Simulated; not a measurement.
# GdPd2Ca3, r2SCAN +U with spin-orbit coupling: a self-consistent calculation at fixed positions

Program: an electronic-structure code (development build), plane waves with its own PAW datasets. The cell is a known structure type with other elements put in, at an estimated volume. It was generated, and needn't be a real material.

## Input

Lengths are in Å, energies in eV and positions fractional. Keys for the starting density, mixing and convergence are left out.

```yaml
crystal:
  lattice:
    - [5.919633, 0.0, 0.0]
    - [-2.959816, 5.126557, 0.0]
    - [0.0, 0.0, 4.604171]
  atoms:
    - { symbol: Gd, position: [0.0, 0.0, 0.0] }
    - { symbol: Pd, position: [0.3333, 0.6667, 0.0] }
    - { symbol: Pd, position: [0.6666, 0.3333, 0.0] }
    - { symbol: Ca, position: [0.5, 0.0, 0.5] }
    - { symbol: Ca, position: [0.5, 0.5, 0.5] }
    - { symbol: Ca, position: [0.0, 0.5, 0.5] }
kpoints:
  mp_grid: { grid: [4, 4, 4], shift: [0.0, 0.0, 0.5] }
magnetization:
  noncollinear: true
  spin_orbit: true
scf:
  occupations: { method: fermi_dirac }
hamiltonian:
  pseudopotentials: { kind: paw_fr }
  xc: r2scan
  hubbard:
    projectors: all-electron-ortho-atomic
    sites: [{ species: Gd, l: f, u_eff: 7.68 }]
basis:
  ecutwfc: 500
```

## Result

- Free energy: -28739.6358 eV per cell, -4789.9393 eV per atom (its zero depends on the PAW datasets)
- Energy extrapolated to zero smearing: -28739.5837 eV per cell
- Valence electrons: 84
- k-points at the start of the run: 32 (the crystal's symmetry wasn't imposed)
- Spin: spinor wavefunctions, with every site's spin moment under 0.01 μB

Electrons near each atom are the smooth valence density's integral over a sphere (radii in Å: Gd 1.40, Pd 1.40, Ca 1.40). The spheres may overlap, only waves up to 11 Å⁻¹ are summed, and the values aren't ionic charges.

| Atom | Electrons |
|---|---|
| Gd 1 | 15.90 |
| Pd 2 | 17.37 |
| Pd 3 | 17.37 |
| Ca 4 | 8.71 |
| Ca 5 | 8.71 |
| Ca 6 | 8.71 |

Eigenvalues of the Hubbard occupation matrices (spin and orbital together):

- Gd 1 4f: 0.00 0.00 0.00 0.00 0.00 0.00 0.98 0.98 0.99 0.99 0.99 0.99 0.99 0.99

Long-wave Fourier components of the smooth valence density, as its integral over the cell times exp(-iG·r), in electrons:

| h k l | d, Å | Re | Im |
|---|---|---|---|
| 0 1 0 | 5.127 | -8.71 | 0.00 |
| 1 0 0 | 5.127 | -8.71 | 0.00 |
| 1 -1 0 | 5.127 | -8.71 | 0.00 |
| 0 0 1 | 4.604 | 21.5 | 0.00 |
| 0 1 1 | 3.425 | 5.06 | 0.00 |
| 0 1 -1 | 3.425 | 5.05 | 0.00 |
| 1 0 1 | 3.425 | 5.05 | 0.00 |
| 1 0 -1 | 3.425 | 5.05 | 0.00 |
| 1 -1 1 | 3.425 | 5.05 | 0.00 |
| 1 -1 -1 | 3.425 | 5.05 | 0.00 |
| 1 1 0 | 2.960 | 28.2 | 0.01 |
| 1 -2 0 | 2.960 | 28.2 | 0.01 |
| 2 -1 0 | 2.960 | 28.2 | 0.01 |
| 0 2 0 | 2.563 | 13.8 | 0.00 |

A later search on this cell and these settings reached a state 1388 meV per atom lower, so the state above isn't the ground state.
